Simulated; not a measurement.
# Sc2Cd6, a composed functional: a self-consistent calculation at fixed positions

Program: an electronic-structure code (development build), plane waves with its own PAW datasets. The cell is a known structure type with other elements put in, at an estimated volume, with no exact symmetry. It was generated, and needn't be a real material.

## Input

Lengths are in Å, energies in eV and positions fractional. Keys for the starting density, mixing and convergence are left out.

```yaml
crystal:
  lattice:
    - [3.17313841, 5.40967589, 0.13406149]
    - [-3.20763974, 5.42959591, 0.0588548]
    - [0.05765876, 0.08539152, 4.66935556]
  atoms:
    - { symbol: Sc, position: [0.32545, 0.327663, 0.233033] }
    - { symbol: Sc, position: [0.66114, 0.676497, 0.724991] }
    - { symbol: Cd, position: [0.826748, 0.850185, 0.261549] }
    - { symbol: Cd, position: [0.182519, 0.651703, 0.750154] }
    - { symbol: Cd, position: [0.338529, 0.820663, 0.263032] }
    - { symbol: Cd, position: [0.165007, 0.16451, 0.719485] }
    - { symbol: Cd, position: [0.844934, 0.320808, 0.239151] }
    - { symbol: Cd, position: [0.654599, 0.16177, 0.749555] }
kpoints:
  mp_grid: { grid: [4, 3, 4], shift: [0.5, 0.5, 0.0] }
magnetization:
  spin_polarized: false
scf:
  occupations: { method: fermi_dirac, width: 0.1357 }
  lower_state_search: "off"
hamiltonian:
  pseudopotentials: { kind: paw }
  xc: { exchange: { pbe: 0.37, rpw86: 0.63 }, correlation: pbe }
basis:
  ecutwfc: 420
```

## Result

- Free energy: -54002.6772 eV per cell, -6750.3346 eV per atom (its zero depends on the PAW datasets)
- Energy extrapolated to zero smearing: -54002.5458 eV per cell
- Valence electrons: 142
- k-points at the start of the run: 24
- Spin: not polarised

Electrons near each atom are the smooth valence density's integral over a sphere (radii in Å: Sc 1.40, Cd 1.40). The spheres may overlap, only waves up to 11 Å⁻¹ are summed, and the values aren't ionic charges.

| Atom | Electrons |
|---|---|
| Sc 1 | 9.57 |
| Sc 2 | 9.54 |
| Cd 3 | 18.89 |
| Cd 4 | 18.89 |
| Cd 5 | 18.90 |
| Cd 6 | 18.90 |
| Cd 7 | 18.87 |
| Cd 8 | 18.90 |

Long-wave Fourier components of the smooth valence density, as its integral over the cell times exp(-iG·r), in electrons:

| h k l | d, Å | Re | Im |
|---|---|---|---|
| 0 1 0 | 5.514 | 10.1 | -1.39 |
| 1 0 0 | 5.480 | 6.02 | -1.83 |
| 1 1 0 | 5.417 | 8.16 | 1.31 |
| 0 0 1 | 4.666 | -5.08 | -0.23 |
| 1 0 1 | 3.624 | 14.0 | -1.09 |
| 1 1 1 | 3.600 | -12.0 | 1.26 |
| 0 1 -1 | 3.566 | -15.4 | -0.28 |
| 0 1 1 | 3.557 | 9.49 | -3.94 |
| 1 0 -1 | 3.486 | -14.7 | 4.35 |
| 1 1 -1 | 3.474 | 15.5 | 5.20 |
| 1 -1 0 | 3.190 | -14.5 | 8.51 |
| 1 2 0 | 3.152 | -14.8 | 3.30 |
| 2 1 0 | 3.133 | -14.7 | -4.33 |
| 0 2 0 | 2.757 | -42.4 | -2.53 |

This state isn't known to be the ground state.
